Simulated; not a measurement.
# SbCoTb, r2SCAN: a self-consistent calculation at fixed positions

Program: an electronic-structure code (development build), plane waves with its own PAW datasets. The cell is a known structure type with other elements put in, then strained and with its atoms displaced. It was generated, and needn't be a real material.

## Input

Lengths are in Å, energies in eV and positions fractional. Keys for the starting density, mixing and convergence are left out.

```yaml
crystal:
  lattice:
    - [0.043214, 3.190241, 2.971555]
    - [3.209541, -0.030796, 3.045565]
    - [3.25248, 3.30719, -0.073735]
  atoms:
    - { symbol: Sb, position: [0.977257, 0.010987, 0.016889] }
    - { symbol: Co, position: [0.236559, 0.251741, 0.255416] }
    - { symbol: Tb, position: [0.505507, 0.489527, 0.50369] }
kpoints:
  mp_grid: { grid: [5, 5, 5], shift: [0.5, 0.0, 0.0] }
magnetization:
  spin_polarized: false
scf:
  occupations: { method: fermi_dirac }
  lower_state_search: standard
hamiltonian:
  pseudopotentials: { kind: paw }
  xc: r2scan
basis:
  ecutwfc: 500
```

## Result

- Free energy: -21583.4150 eV per cell, -7194.4717 eV per atom (its zero depends on the PAW datasets)
- Energy extrapolated to zero smearing: -21583.3431 eV per cell
- Valence electrons: 51
- k-points at the start of the run: 63
- Spin: not polarised

Electrons near each atom are the smooth valence density's integral over a sphere (radii in Å: Sb 1.40, Co 1.39, Tb 1.40). The spheres may overlap, only waves up to 11 Å⁻¹ are summed, and the values aren't ionic charges.

| Atom | Electrons |
|---|---|
| Sb 1 | 13.28 |
| Co 2 | 16.79 |
| Tb 3 | 16.94 |

Long-wave Fourier components of the smooth valence density, as its integral over the cell times exp(-iG·r), in electrons:

| h k l | d, Å | Re | Im |
|---|---|---|---|
| 0 0 1 | 3.747 | -3.50 | -14.8 |
| 0 1 0 | 3.685 | -3.11 | -15.5 |
| 1 1 1 | 3.631 | -3.49 | 13.4 |
| 1 0 0 | 3.570 | -1.84 | -11.8 |
| 1 0 1 | 3.260 | 8.62 | -1.03 |
| 0 1 1 | 3.209 | 8.31 | -0.52 |
| 1 1 0 | 3.043 | 7.91 | 0.08 |
| 1 1 2 | 2.318 | 26.8 | -1.03 |
| 0 1 -1 | 2.279 | 26.3 | 1.30 |
| 1 -1 0 | 2.257 | 25.9 | 1.53 |
| 1 2 1 | 2.209 | 25.5 | 0.28 |
| 1 0 -1 | 2.207 | 25.3 | 2.74 |
| 2 1 1 | 2.174 | 25.0 | 1.75 |
| 1 0 2 | 1.992 | -1.99 | 9.70 |

This state isn't known to be the ground state.
